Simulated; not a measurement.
# SeCa, a composed functional: a self-consistent calculation at fixed positions

Program: an electronic-structure code (development build), plane waves with its own PAW datasets. The cell is a known structure type with other elements put in, at an estimated volume, with no exact symmetry. It was generated, and needn't be a real material.

## Input

Lengths are in Å, energies in eV and positions fractional. Keys for the starting density, mixing and convergence are left out.

```yaml
crystal:
  lattice:
    - [-0.04889887, 2.84506198, 2.96693944]
    - [2.72867506, 0.00077338, 2.91726718]
    - [2.83200925, 2.89872491, -0.1025608]
  atoms:
    - { symbol: Se, position: [0.019431, 0.950172, 0.006039] }
    - { symbol: Ca, position: [0.504733, 0.459521, 0.532873] }
kpoints:
  mp_grid: { grid: [5, 6, 5], shift: [0.5, 0.5, 0.5] }
magnetization:
  spin_polarized: false
scf:
  occupations: { method: methfessel_paxton, width: 0.0246 }
  lower_state_search: "off"
hamiltonian:
  pseudopotentials: { kind: paw }
  xc:
    exchange: { pbe: { weight: 1.0, kappa: 1.069, mu: 0.1156 } }
    correlation: lda
basis:
  ecutwfc: 420
```

## Result

- Free energy: -7266.5522 eV per cell, -3633.2761 eV per atom (its zero depends on the PAW datasets)
- Energy extrapolated to zero smearing: -7266.5522 eV per cell
- Valence electrons: 26
- k-points at the start of the run: 75
- Spin: not polarised

Electrons near each atom are the smooth valence density's integral over a sphere (radii in Å: Se 1.40, Ca 1.40). The spheres may overlap, only waves up to 11 Å⁻¹ are summed, and the values aren't ionic charges.

| Atom | Electrons |
|---|---|
| Se 1 | 15.23 |
| Ca 2 | 8.52 |

Long-wave Fourier components of the smooth valence density, as its integral over the cell times exp(-iG·r), in electrons:

| h k l | d, Å | Re | Im |
|---|---|---|---|
| 0 0 1 | 3.433 | 5.84 | 0.84 |
| 1 0 0 | 3.349 | 5.56 | -1.26 |
| 1 1 1 | 3.277 | 5.44 | 1.67 |
| 0 1 0 | 3.272 | 5.20 | 2.06 |
| 1 1 0 | 2.990 | 16.3 | 3.34 |
| 1 0 1 | 2.871 | 15.8 | -2.97 |
| 0 1 1 | 2.802 | 15.4 | 3.11 |
| 1 0 -1 | 2.100 | 11.9 | -0.01 |
| 0 1 -1 | 2.089 | 11.0 | 4.49 |
| 2 1 1 | 2.053 | 11.7 | 0.20 |
| 1 1 2 | 2.024 | 11.4 | 0.22 |
| 1 2 1 | 1.993 | 10.3 | 4.43 |
| 1 -1 0 | 1.987 | 10.4 | -4.23 |
| 1 1 -1 | 1.825 | 4.00 | 0.28 |

This state isn't known to be the ground state.
